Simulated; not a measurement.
# Mg2O2, LDA: a self-consistent calculation at fixed positions

Program: an electronic-structure code (development build), plane waves with its own PAW datasets. The cell is strained, with displaced atoms. It was generated, and needn't be a real material.

## Input

Lengths are in Å, energies in eV and positions fractional. Keys for the starting density, mixing and convergence are left out.

```yaml
crystal:
  lattice:
    - [-2.124286, 4.394811, 2.17522]
    - [2.119725, 0.00165, 2.16736]
    - [2.11205, 2.186625, 0.009325]
  atoms:
    - { symbol: Mg, position: [0.991347, 0.013058, 0.001815] }
    - { symbol: Mg, position: [0.48801, 0.504576, 0.963747] }
    - { symbol: O, position: [0.263738, 0.789322, 0.489629] }
    - { symbol: O, position: [0.767401, 0.236836, 0.483224] }
kpoints:
  mp_grid: { grid: [4, 7, 7], shift: [0.0, 0.5, 0.5] }
magnetization:
  spin_polarized: false
scf:
  occupations: { method: fermi_dirac }
  lower_state_search: "off"
hamiltonian:
  pseudopotentials: { kind: paw }
  xc: lda
basis:
  ecutwfc: 420
```

## Result

- Free energy: -4919.7683 eV per cell, -1229.9421 eV per atom (its zero depends on the PAW datasets)
- Energy extrapolated to zero smearing: -4919.7683 eV per cell
- Valence electrons: 32
- k-points at the start of the run: 99
- Spin: not polarised

Electrons near each atom are the smooth valence density's integral over a sphere (radii in Å: Mg 1.40, O 0.95). The spheres may overlap, only waves up to 11 Å⁻¹ are summed, and the values aren't ionic charges.

| Atom | Electrons |
|---|---|
| Mg 1 | 9.61 |
| Mg 2 | 9.57 |
| O 3 | 5.72 |
| O 4 | 5.72 |

Long-wave Fourier components of the smooth valence density, as its integral over the cell times exp(-iG·r), in electrons:

| h k l | d, Å | Re | Im |
|---|---|---|---|
| 1 0 0 | 4.995 | 0.14 | -0.18 |
| 1 0 1 | 2.623 | 0.38 | -1.72 |
| 0 1 0 | 2.607 | 1.34 | -0.47 |
| 0 1 1 | 2.566 | -1.41 | -1.94 |
| 2 0 0 | 2.498 | 5.22 | 3.26 |
| 1 1 1 | 2.494 | 5.08 | 2.27 |
| 1 -1 0 | 2.492 | 5.21 | 1.70 |
| 0 0 1 | 2.480 | 5.05 | 0.73 |
| 2 0 1 | 2.192 | 18.5 | 2.09 |
| 1 1 0 | 2.165 | 18.6 | -1.08 |
| 1 -1 -1 | 2.117 | 18.2 | -0.51 |
| 2 1 1 | 2.001 | 1.32 | -2.09 |
| 2 -1 0 | 1.980 | -1.12 | 0.20 |
| 1 0 -1 | 1.961 | -0.13 | 1.29 |

This state isn't known to be the ground state.
